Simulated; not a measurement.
# Mn4Ga2, revPBE: a self-consistent calculation at fixed positions

Program: an electronic-structure code (development build), plane waves with its own PAW datasets. The cell is a known structure type with other elements put in, then strained and with its atoms displaced. It was generated, and needn't be a real material.

## Input

Lengths are in Å, energies in eV and positions fractional. Keys for the starting density, mixing and convergence are left out.

```yaml
crystal:
  lattice:
    - [2.08687, 3.511851, -0.10808]
    - [-1.940912, 3.427582, -0.041553]
    - [-0.083538, -0.108482, 4.927476]
  atoms:
    - { symbol: Mn, position: [0.995961, 0.024416, 0.036647] }
    - { symbol: Mn, position: [0.08561, 0.942846, 0.552136] }
    - { symbol: Ga, position: [0.333402, 0.333362, 0.240964] }
    - { symbol: Ga, position: [0.743386, 0.700654, 0.717486] }
    - { symbol: Mn, position: [0.376157, 0.329163, 0.755568] }
    - { symbol: Mn, position: [0.661908, 0.705523, 0.229396] }
kpoints:
  mp_grid: { grid: [5, 5, 4], shift: [0.0, 0.0, 0.5] }
magnetization:
  spin_polarized: false
scf:
  occupations: { method: fermi_dirac, width: 0.0205 }
  lower_state_search: "off"
hamiltonian:
  pseudopotentials: { kind: paw }
  xc: revpbe
basis:
  ecutwfc: 420
```

## Result

- Free energy: -23179.8220 eV per cell, -3863.3037 eV per atom (its zero depends on the PAW datasets)
- Energy extrapolated to zero smearing: -23179.8158 eV per cell
- Valence electrons: 86
- k-points at the start of the run: 50
- Spin: not polarised

Electrons near each atom are the smooth valence density's integral over a sphere (radii in Å: Mn 1.40, Ga 1.40). The spheres may overlap, only waves up to 11 Å⁻¹ are summed, and the values aren't ionic charges.

| Atom | Electrons |
|---|---|
| Mn 1 | 15.05 |
| Mn 2 | 15.13 |
| Ga 3 | 12.95 |
| Ga 4 | 13.08 |
| Mn 5 | 15.27 |
| Mn 6 | 15.18 |

Long-wave Fourier components of the smooth valence density, as its integral over the cell times exp(-iG·r), in electrons:

| h k l | d, Å | Re | Im |
|---|---|---|---|
| 0 0 1 | 4.922 | 0.84 | 1.11 |
| 1 0 0 | 3.543 | 1.71 | -2.57 |
| 1 1 0 | 3.465 | -2.52 | 4.19 |
| 0 1 0 | 3.420 | 5.36 | 4.05 |
| 1 0 -1 | 2.946 | -0.63 | 1.20 |
| 1 1 -1 | 2.892 | 7.12 | -0.30 |
| 0 1 1 | 2.817 | 1.63 | -5.57 |
| 1 0 1 | 2.810 | 1.53 | 6.38 |
| 0 1 -1 | 2.800 | -0.55 | -6.49 |
| 1 1 1 | 2.778 | -5.31 | 1.96 |
| 0 0 2 | 2.461 | -18.0 | -15.4 |
| 1 0 -2 | 2.070 | 23.5 | 2.02 |
| 1 1 -2 | 2.048 | 32.8 | -3.94 |
| 2 1 0 | 2.040 | 37.0 | -17.3 |

This state isn't known to be the ground state.
